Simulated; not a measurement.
# F6TlCs3, a composed functional: a self-consistent calculation at fixed positions

Program: an electronic-structure code (development build), plane waves with its own PAW datasets. The cell is a slab in vacuum. It was generated, and needn't be a real material.

## Input

Lengths are in Å, energies in eV and positions fractional. Keys for the starting density, mixing and convergence are left out.

```yaml
crystal:
  lattice:
    - [6.927627, 0.0, 0.0]
    - [-0.137992, 9.583531, 0.0]
    - [0.0, 0.0, 19.92020756]
  atoms:
    - { symbol: F, position: [0.241917, 0.788207, 0.49573421] }
    - { symbol: F, position: [0.269879, 0.054918, 0.50711069] }
    - { symbol: F, position: [0.461844, 0.587554, 0.56927705] }
    - { symbol: F, position: [0.465001, 0.289414, 0.57329762] }
    - { symbol: Tl, position: [0.119333, 0.939138, 0.42670238] }
    - { symbol: F, position: [0.8712, 0.919437, 0.51783299] }
    - { symbol: F, position: [0.822472, 0.472687, 0.53943977] }
    - { symbol: Cs, position: [0.069856, 0.413247, 0.43481492] }
    - { symbol: Cs, position: [0.575207, 0.671059, 0.44222282] }
    - { symbol: Cs, position: [0.602684, 0.215029, 0.44498857] }
kpoints:
  mp_grid: { grid: [3, 2, 1], shift: [0.5, 0.0, 0.0] }
magnetization:
  spin_polarized: false
scf:
  occupations: { method: methfessel_paxton, width: 0.2152 }
  lower_state_search: "off"
hamiltonian:
  pseudopotentials: { kind: paw }
  xc: { exchange: r2scan, correlation: pbe }
efield:
  axis: 3
  dipole_correction: true
  amplitude: -0.062
basis:
  ecutwfc: 500
```

## Result

- Free energy: -33366.5655 eV per cell, -3336.6566 eV per atom (its zero depends on the PAW datasets)
- Energy extrapolated to zero smearing: -33366.5528 eV per cell
- Valence electrons: 82
- k-points at the start of the run: 4
- Spin: not polarised

Electrons near each atom are the smooth valence density's integral over a sphere (radii in Å: F 0.96, Tl 1.40, Cs 1.40). The spheres may overlap, only waves up to 11 Å⁻¹ are summed, and the values aren't ionic charges.

| Atom | Electrons |
|---|---|
| F 1 | 6.67 |
| F 2 | 6.64 |
| F 3 | 6.45 |
| F 4 | 6.47 |
| Tl 5 | 11.20 |
| F 6 | 6.58 |
| F 7 | 6.57 |
| Cs 8 | 6.68 |
| Cs 9 | 6.68 |
| Cs 10 | 6.67 |

Long-wave Fourier components of the smooth valence density, as its integral over the cell times exp(-iG·r), in electrons:

| h k l | d, Å | Re | Im |
|---|---|---|---|
| 0 0 1 | 19.920 | -76.0 | -5.77 |
| 0 0 2 | 9.960 | 60.1 | 9.05 |
| 0 1 0 | 9.584 | 2.54 | 3.39 |
| 0 1 1 | 8.636 | -0.92 | -9.41 |
| 0 1 -1 | 8.636 | -4.92 | 2.14 |
| 1 0 0 | 6.927 | -3.15 | -8.90 |
| 0 1 2 | 6.906 | 0.64 | 14.4 |
| 0 1 -2 | 6.906 | 7.49 | -5.75 |
| 0 0 3 | 6.640 | -38.9 | -8.66 |
| 1 0 1 | 6.543 | -0.06 | 1.50 |
| 1 0 -1 | 6.543 | 5.28 | 14.8 |
| 1 0 2 | 5.687 | 3.72 | 5.02 |
| 1 0 -2 | 5.687 | -5.78 | -17.4 |
| 1 -1 0 | 5.653 | 6.74 | -18.2 |

This state isn't known to be the ground state.
